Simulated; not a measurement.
# Te2Pd, PBE: a self-consistent calculation at fixed positions

Program: an electronic-structure code (development build), plane waves with its own PAW datasets. The cell is a crystal's, with a point defect. It was generated, and needn't be a real material.

## Input

Lengths are in Å, energies in eV and positions fractional. Keys for the starting density, mixing and convergence are left out.

```yaml
crystal:
  lattice:
    - [4.047416, 0.014107, -0.008107]
    - [-2.011491, 3.498595, -0.010511]
    - [-0.010301, -0.021369, 5.09833]
  atoms:
    - { symbol: Te, position: [0.005233, 0.917246, 0.029108] }
    - { symbol: Pd, position: [0.255775, 0.615374, 0.244167] }
    - { symbol: Te, position: [0.678979, 0.34055, 0.732644] }
kpoints:
  mp_grid: { grid: [5, 5, 4], shift: [0.5, 0.0, 0.5] }
magnetization:
  spin_polarized: true
scf:
  occupations: { method: methfessel_paxton, width: 0.0821 }
hamiltonian:
  pseudopotentials: { kind: paw }
  xc: pbe
basis:
  ecutwfc: 420
```

## Result

- Free energy: -20930.3489 eV per cell, -6976.7830 eV per atom (its zero depends on the PAW datasets)
- Energy extrapolated to zero smearing: -20930.3487 eV per cell
- Valence electrons: 50
- k-points at the start of the run: 50
- Spin: collinear, with every site's spin moment under 0.01 μB

Electrons near each atom are the smooth valence density's integral over a sphere (radii in Å: Te 1.40, Pd 1.40). The spheres may overlap, only waves up to 11 Å⁻¹ are summed, and the values aren't ionic charges.

| Atom | Electrons |
|---|---|
| Te 1 | 14.55 |
| Pd 2 | 17.54 |
| Te 3 | 14.20 |

Long-wave Fourier components of the smooth valence density, as its integral over the cell times exp(-iG·r), in electrons:

| h k l | d, Å | Re | Im |
|---|---|---|---|
| 0 0 1 | 5.098 | 11.8 | -4.81 |
| 1 0 0 | 3.516 | 5.54 | -3.79 |
| 0 1 0 | 3.506 | -6.27 | 4.97 |
| 1 -1 0 | 3.495 | -4.91 | -4.46 |
| 1 0 -1 | 2.905 | 28.9 | 3.52 |
| 0 1 -1 | 2.900 | -8.06 | 3.41 |
| 1 0 1 | 2.884 | -10.2 | -6.78 |
| 1 -1 1 | 2.883 | 23.2 | -2.29 |
| 1 -1 -1 | 2.881 | -7.67 | -4.59 |
| 0 1 1 | 2.877 | 23.8 | 7.66 |
| 0 0 2 | 2.549 | -10.4 | -5.39 |
| 1 0 -2 | 2.071 | 8.34 | 3.70 |
| 0 1 -2 | 2.070 | 13.8 | 3.62 |
| 1 -1 2 | 2.060 | 11.4 | -4.65 |

This state isn't known to be the ground state.
